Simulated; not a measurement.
# Ge4Mn4Dy4, r2SCAN: a self-consistent calculation at fixed positions

Program: an electronic-structure code (development build), plane waves with its own PAW datasets. The cell is strained, with displaced atoms. It was generated, and needn't be a real material.

## Input

Lengths are in Å, energies in eV and positions fractional. Keys for the starting density, mixing and convergence are left out.

```yaml
crystal:
  lattice:
    - [7.046681, -0.055071, -0.002577]
    - [-0.032039, 4.11152, 0.003611]
    - [-0.002963, 0.007137, 8.144051]
  atoms:
    - { symbol: Ge, position: [0.306446, 0.19218, 0.38696] }
    - { symbol: Ge, position: [0.200815, 0.743638, 0.868516] }
    - { symbol: Ge, position: [0.770073, 0.253887, 0.122748] }
    - { symbol: Ge, position: [0.709664, 0.742721, 0.624554] }
    - { symbol: Mn, position: [0.098869, 0.221865, 0.086355] }
    - { symbol: Mn, position: [0.396365, 0.736542, 0.577633] }
    - { symbol: Mn, position: [0.604848, 0.242935, 0.42562] }
    - { symbol: Mn, position: [0.885634, 0.72735, 0.930555] }
    - { symbol: Dy, position: [0.006237, 0.279393, 0.68052] }
    - { symbol: Dy, position: [0.504952, 0.740036, 0.147329] }
    - { symbol: Dy, position: [0.535757, 0.244589, 0.817878] }
    - { symbol: Dy, position: [0.996066, 0.725846, 0.299168] }
kpoints:
  mp_grid: { grid: [3, 5, 3], shift: [0.0, 0.5, 0.0] }
magnetization:
  spin_polarized: false
scf:
  occupations: { method: cold, width: 0.0105 }
hamiltonian:
  pseudopotentials: { kind: paw }
  xc: r2scan
basis:
  ecutwfc: 500
```

## Result

- Free energy: -75279.4499 eV per cell, -6273.2875 eV per atom (its zero depends on the PAW datasets)
- Energy extrapolated to zero smearing: -75279.4499 eV per cell
- Valence electrons: 196
- k-points at the start of the run: 23
- Spin: not polarised

Electrons near each atom are the smooth valence density's integral over a sphere (radii in Å: Ge 1.40, Mn 1.40, Dy 1.40). The spheres may overlap, only waves up to 11 Å⁻¹ are summed, and the values aren't ionic charges.

| Atom | Electrons |
|---|---|
| Ge 1 | 13.32 |
| Ge 2 | 13.20 |
| Ge 3 | 13.33 |
| Ge 4 | 13.27 |
| Mn 5 | 14.42 |
| Mn 6 | 14.53 |
| Mn 7 | 14.60 |
| Mn 8 | 14.52 |
| Dy 9 | 17.87 |
| Dy 10 | 17.88 |
| Dy 11 | 17.89 |
| Dy 12 | 17.92 |

Long-wave Fourier components of the smooth valence density, as its integral over the cell times exp(-iG·r), in electrons:

| h k l | d, Å | Re | Im |
|---|---|---|---|
| 0 0 1 | 8.144 | 4.20 | 1.34 |
| 1 0 0 | 7.046 | -2.01 | 6.42 |
| 1 0 -1 | 5.330 | 18.0 | 5.88 |
| 1 0 1 | 5.327 | 15.9 | 2.73 |
| 0 1 0 | 4.111 | -2.83 | 0.82 |
| 0 0 2 | 4.072 | -7.59 | -7.89 |
| 0 1 1 | 3.673 | -1.50 | -0.02 |
| 0 1 -1 | 3.667 | -0.40 | 9.29 |
| 1 -1 0 | 3.575 | -7.68 | -6.96 |
| 1 1 0 | 3.527 | -2.10 | -3.32 |
| 1 0 -2 | 3.527 | -24.2 | -0.52 |
| 1 0 2 | 3.525 | 6.17 | -0.36 |
| 2 0 0 | 3.523 | 29.5 | -8.70 |
| 1 -1 -1 | 3.276 | 3.16 | 4.64 |

This state isn't known to be the ground state.
